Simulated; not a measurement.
# P2Fe2Se6, a composed functional: a self-consistent calculation at fixed positions

Program: an electronic-structure code (development build), plane waves with its own PAW datasets. The cell is a crystal's, with a point defect. It was generated, and needn't be a real material.

## Input

Lengths are in Å, energies in eV and positions fractional. Keys for the starting density, mixing and convergence are left out.

```yaml
crystal:
  lattice:
    - [6.077173, -0.114306, 0.097069]
    - [-3.137578, 5.40913, -0.093276]
    - [-2.969324, 1.786721, 6.303241]
  atoms:
    - { symbol: P, position: [0.519093, 0.4388, 0.665856] }
    - { symbol: Fe, position: [0.870988, 0.185642, 0.522915] }
    - { symbol: P, position: [0.181304, 0.841666, 0.494793] }
    - { symbol: Se, position: [0.518811, 0.021124, 0.715771] }
    - { symbol: Se, position: [0.905524, 0.76266, 0.742598] }
    - { symbol: Se, position: [0.26658, 0.475179, 0.749461] }
    - { symbol: Fe, position: [0.418984, 0.591942, 0.34972] }
    - { symbol: Se, position: [0.457255, 0.010676, 0.236937] }
    - { symbol: Se, position: [0.081579, 0.237203, 0.265847] }
    - { symbol: Se, position: [0.731383, 0.585706, 0.234861] }
kpoints:
  mp_grid: { grid: [4, 4, 3], shift: [0.0, 0.0, 0.0] }
magnetization:
  spin_polarized: false
scf:
  occupations: { method: fermi_dirac }
  lower_state_search: "off"
hamiltonian:
  pseudopotentials: { kind: paw }
  xc: { exchange: pbe, correlation: none }
total_charge: 2
basis:
  ecutwfc: 420
```

## Result

- Free energy: -42933.7315 eV per cell, -4293.3732 eV per atom (its zero depends on the PAW datasets)
- Energy extrapolated to zero smearing: -42933.5861 eV per cell
- Valence electrons: 136
- k-points at the start of the run: 26
- Spin: not polarised

Electrons near each atom are the smooth valence density's integral over a sphere (radii in Å: P 1.39, Fe 1.40, Se 1.40). The spheres may overlap, only waves up to 11 Å⁻¹ are summed, and the values aren't ionic charges.

| Atom | Electrons |
|---|---|
| P 1 | 5.38 |
| Fe 2 | 15.42 |
| P 3 | 4.70 |
| Se 4 | 15.10 |
| Se 5 | 14.93 |
| Se 6 | 15.26 |
| Fe 7 | 16.11 |
| Se 8 | 14.88 |
| Se 9 | 14.95 |
| Se 10 | 14.73 |

Long-wave Fourier components of the smooth valence density, as its integral over the cell times exp(-iG·r), in electrons:

| h k l | d, Å | Re | Im |
|---|---|---|---|
| 0 0 1 | 6.364 | -31.5 | -6.80 |
| 0 1 0 | 5.172 | -3.39 | -1.47 |
| 1 -1 -1 | 5.118 | 0.23 | -10.5 |
| 1 0 0 | 5.041 | -11.0 | -0.37 |
| 1 -1 0 | 4.751 | 3.57 | 18.9 |
| 0 1 1 | 4.635 | -9.54 | 13.1 |
| 1 0 -1 | 4.529 | -2.18 | -10.1 |
| 0 1 -1 | 3.590 | 5.73 | 2.05 |
| 1 0 1 | 3.550 | -1.69 | 5.03 |
| 1 -1 -2 | 3.504 | 2.44 | -3.55 |
| 0 0 2 | 3.182 | -56.7 | -1.15 |
| 1 -1 1 | 3.165 | 5.02 | -23.6 |
| 1 -2 -1 | 3.126 | -0.10 | 3.97 |
| 0 1 2 | 3.084 | 0.61 | -25.6 |

This state isn't known to be the ground state.
